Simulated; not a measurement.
# O8Zn4Sr4, a composed functional: a self-consistent calculation at fixed positions

Program: an electronic-structure code (development build), plane waves with its own PAW datasets. The cell is a slab in vacuum. It was generated, and needn't be a real material.

## Input

Lengths are in Å, energies in eV and positions fractional. Keys for the starting density, mixing and convergence are left out.

```yaml
crystal:
  lattice:
    - [12.656303, 0.0, 0.0]
    - [0.052027, 3.398531, 0.0]
    - [0.0, 0.0, 21.44401466]
  atoms:
    - { symbol: O, position: [0.28468, 0.300001, 0.5725439] }
    - { symbol: O, position: [0.899941, 0.747758, 0.45957602] }
    - { symbol: O, position: [0.457181, 0.71665, 0.47192232] }
    - { symbol: O, position: [0.854605, 0.300088, 0.59110429] }
    - { symbol: Zn, position: [0.524122, 0.304145, 0.51867234] }
    - { symbol: Zn, position: [0.940642, 0.803164, 0.603619] }
    - { symbol: Zn, position: [0.228367, 0.781254, 0.55098378] }
    - { symbol: Zn, position: [0.810934, 0.265184, 0.45455732] }
    - { symbol: O, position: [0.571389, 0.275989, 0.5965569] }
    - { symbol: O, position: [0.092353, 0.800923, 0.56829066] }
    - { symbol: O, position: [0.186522, 0.813681, 0.46428233] }
    - { symbol: O, position: [0.67233, 0.284279, 0.47823746] }
    - { symbol: Sr, position: [0.02782, 0.208691, 0.48461534] }
    - { symbol: Sr, position: [0.615436, 0.768752, 0.396381] }
    - { symbol: Sr, position: [0.708412, 0.719286, 0.56694996] }
    - { symbol: Sr, position: [0.351063, 0.259763, 0.42535986] }
kpoints:
  mp_grid: { grid: [2, 5, 1], shift: [0.5, 0.0, 0.0] }
magnetization:
  spin_polarized: false
scf:
  occupations: { method: cold, width: 0.0177 }
  lower_state_search: "off"
hamiltonian:
  pseudopotentials: { kind: paw }
  xc: { exchange: r2scan, correlation: pbe }
efield:
  axis: 3
  dipole_correction: true
  amplitude: 0.189
basis:
  ecutwfc: 500
```

## Result

- Free energy: -32070.2237 eV per cell, -2004.3890 eV per atom (its zero depends on the PAW datasets)
- Energy extrapolated to zero smearing: -32070.2235 eV per cell
- Valence electrons: 136
- k-points at the start of the run: 5
- Spin: not polarised

Electrons near each atom are the smooth valence density's integral over a sphere (radii in Å: O 0.95, Zn 1.40, Sr 1.40). The spheres may overlap, only waves up to 11 Å⁻¹ are summed, and the values aren't ionic charges.

| Atom | Electrons |
|---|---|
| O 1 | 5.55 |
| O 2 | 5.67 |
| O 3 | 5.71 |
| O 4 | 5.65 |
| Zn 5 | 12.00 |
| Zn 6 | 11.23 |
| Zn 7 | 12.43 |
| Zn 8 | 11.73 |
| O 9 | 5.64 |
| O 10 | 5.71 |
| O 11 | 5.63 |
| O 12 | 5.77 |
| Sr 13 | 8.17 |
| Sr 14 | 8.05 |
| Sr 15 | 8.18 |
| Sr 16 | 8.09 |

Long-wave Fourier components of the smooth valence density, as the integral over the cell of the density times exp(-iG·r), in electrons:

| h k l | d, Å | Re | Im |
|---|---|---|---|
| 0 0 1 | 21.444 | -123 | 8.88 |
| 1 0 0 | 12.655 | -0.11 | 11.1 |
| 1 0 1 | 10.899 | 0.67 | 0.47 |
| 1 0 -1 | 10.899 | -0.41 | -17.9 |
| 0 0 2 | 10.722 | 90.1 | -14.6 |
| 1 0 2 | 8.181 | -2.49 | -10.5 |
| 1 0 -2 | 8.181 | 1.32 | 16.3 |
| 0 0 3 | 7.148 | -48.4 | 14.3 |
| 2 0 0 | 6.327 | -1.86 | -0.79 |
| 1 0 3 | 6.224 | 6.65 | 13.8 |
| 1 0 -3 | 6.224 | -2.68 | -7.55 |
| 2 0 1 | 6.069 | 2.30 | 2.84 |
| 2 0 -1 | 6.069 | 2.23 | -0.65 |
| 2 0 2 | 5.449 | -5.05 | -4.33 |

This state isn't known to be the ground state.
